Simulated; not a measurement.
# Y4In2Ge4, PBE: a self-consistent calculation at fixed positions

Program: an electronic-structure code (development build), plane waves with its own PAW datasets. The cell is a known structure type with other elements put in, at an estimated volume. It was generated, and needn't be a real material.

## Input

Lengths are in Å, energies in eV and positions fractional. Keys for the starting density, mixing and convergence are left out.

```yaml
crystal:
  lattice:
    - [7.439114, 0.0, 0.0]
    - [0.0, 7.439114, 0.0]
    - [0.0, 0.0, 4.251126]
  atoms:
    - { symbol: "Y", position: [0.17813, 0.67813, 0.5] }
    - { symbol: "Y", position: [0.32187, 0.17813, 0.5] }
    - { symbol: "Y", position: [0.82187, 0.32187, 0.5] }
    - { symbol: "Y", position: [0.67813, 0.82187, 0.5] }
    - { symbol: In, position: [0.0, 0.0, 0.0] }
    - { symbol: In, position: [0.5, 0.5, 0.0] }
    - { symbol: Ge, position: [0.37847, 0.87847, 0.0] }
    - { symbol: Ge, position: [0.12153, 0.37847, 0.0] }
    - { symbol: Ge, position: [0.62153, 0.12153, 0.0] }
    - { symbol: Ge, position: [0.87847, 0.62153, 0.0] }
kpoints:
  mp_grid: { grid: [3, 3, 4], shift: [0.0, 0.0, 0.5] }
magnetization:
  spin_polarized: false
scf:
  occupations: { method: fermi_dirac }
  lower_state_search: "off"
hamiltonian:
  pseudopotentials: { kind: paw }
  xc: pbe
basis:
  ecutwfc: 420
```

## Result

- Free energy: -43777.6632 eV per cell, -4377.7663 eV per atom (its zero depends on the PAW datasets)
- Energy extrapolated to zero smearing: -43777.5781 eV per cell
- Valence electrons: 126
- k-points at the start of the run: 6
- Spin: not polarised

Electrons near each atom are the smooth valence density's integral over a sphere (radii in Å: Y 1.40, In 1.40, Ge 1.40). The spheres may overlap, only waves up to 11 Å⁻¹ are summed, and the values aren't ionic charges.

| Atom | Electrons |
|---|---|
| Y 1 | 8.86 |
| Y 2 | 8.86 |
| Y 3 | 8.86 |
| Y 4 | 8.86 |
| In 5 | 11.43 |
| In 6 | 11.43 |
| Ge 7 | 13.04 |
| Ge 8 | 13.04 |
| Ge 9 | 13.04 |
| Ge 10 | 13.04 |

Long-wave Fourier components of the smooth valence density, as its integral over the cell times exp(-iG·r), in electrons:

| h k l | d, Å | Re | Im |
|---|---|---|---|
| 1 1 0 | 5.260 | -10.5 | 0.00 |
| 1 -1 0 | 5.260 | -10.5 | 0.00 |
| 0 0 1 | 4.251 | 36.0 | 0.00 |
| 0 2 0 | 3.720 | 3.62 | 0.00 |
| 2 0 0 | 3.720 | 3.62 | 0.00 |
| 1 2 0 | 3.327 | 12.0 | 0.00 |
| 1 -2 0 | 3.327 | -12.0 | 0.00 |
| 2 1 0 | 3.327 | -12.0 | 0.00 |
| 2 -1 0 | 3.327 | 12.0 | 0.00 |
| 1 1 1 | 3.306 | -0.51 | 0.00 |
| 1 1 -1 | 3.306 | -0.51 | 0.00 |
| 1 -1 1 | 3.306 | -0.51 | 0.00 |
| 1 -1 -1 | 3.306 | -0.51 | 0.00 |
| 0 2 1 | 2.799 | 27.5 | 0.00 |

This state isn't known to be the ground state.
